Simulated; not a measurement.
# B2Pt6Nd3, PBE: a self-consistent calculation at fixed positions

Program: an electronic-structure code (development build), plane waves with its own PAW datasets. The cell is a crystal's, with a point defect. It was generated, and needn't be a real material.

## Input

Lengths are in Å, energies in eV and positions fractional. Keys for the starting density, mixing and convergence are left out.

```yaml
crystal:
  lattice:
    - [2.732062, 4.663557, 0.139124]
    - [-2.733992, 4.664671, 0.106262]
    - [0.047739, 0.205814, 8.009966]
  atoms:
    - { symbol: B, position: [0.508055, 0.503167, 0.49833] }
    - { symbol: B, position: [0.991163, 0.511012, 0.166804] }
    - { symbol: Pt, position: [0.158882, 0.146976, 0.998091] }
    - { symbol: Pt, position: [0.866466, 0.271425, 0.333707] }
    - { symbol: Pt, position: [0.676323, 0.150246, 0.661076] }
    - { symbol: Pt, position: [0.840761, 0.862409, 0.00126] }
    - { symbol: Pt, position: [0.138753, 0.717266, 0.331397] }
    - { symbol: Pt, position: [0.307614, 0.825318, 0.663068] }
    - { symbol: Nd, position: [0.495386, 0.489422, 0.008471] }
    - { symbol: Nd, position: [0.526731, 0.98625, 0.343378] }
    - { symbol: Nd, position: [0.034654, 0.502572, 0.674244] }
kpoints:
  mp_grid: { grid: [4, 4, 3], shift: [0.5, 0.0, 0.5] }
magnetization:
  spin_polarized: false
scf:
  occupations: { method: fermi_dirac }
  lower_state_search: "off"
hamiltonian:
  pseudopotentials: { kind: paw }
  xc: pbe
basis:
  ecutwfc: 420
```

## Result

- Free energy: -97446.9893 eV per cell, -8858.8172 eV per atom (its zero depends on the PAW datasets)
- Energy extrapolated to zero smearing: -97446.0758 eV per cell
- Valence electrons: 156
- k-points at the start of the run: 24
- Spin: not polarised

Electrons near each atom are the smooth valence density's integral over a sphere (radii in Å: B 1.15, Pt 1.40, Nd 1.40). The spheres may overlap, only waves up to 11 Å⁻¹ are summed, and the values aren't ionic charges.

| Atom | Electrons |
|---|---|
| B 1 | 3.15 |
| B 2 | 3.02 |
| Pt 3 | 16.93 |
| Pt 4 | 17.18 |
| Pt 5 | 17.00 |
| Pt 6 | 17.01 |
| Pt 7 | 17.16 |
| Pt 8 | 17.06 |
| Nd 9 | 11.53 |
| Nd 10 | 11.60 |
| Nd 11 | 11.57 |

Long-wave Fourier components of the smooth valence density, as its integral over the cell times exp(-iG·r), in electrons:

| h k l | d, Å | Re | Im |
|---|---|---|---|
| 0 0 1 | 8.001 | -2.17 | -2.79 |
| 0 1 0 | 4.716 | 14.2 | 1.01 |
| 1 0 0 | 4.713 | 13.1 | -1.43 |
| 1 1 0 | 4.659 | 15.9 | 6.64 |
| 1 0 1 | 4.127 | 10.1 | -10.9 |
| 1 1 1 | 4.121 | -12.6 | -2.26 |
| 0 1 1 | 4.092 | 2.88 | 1.14 |
| 0 1 -1 | 4.035 | 3.33 | -4.70 |
| 0 0 2 | 4.001 | 2.39 | -2.43 |
| 1 0 -1 | 3.997 | 2.96 | 10.7 |
| 1 1 -1 | 3.938 | -8.17 | -0.36 |
| 1 1 2 | 3.116 | -1.90 | -0.88 |
| 1 0 2 | 3.107 | -3.48 | 9.58 |
| 0 1 2 | 3.075 | 5.53 | -1.97 |

This state isn't known to be the ground state.
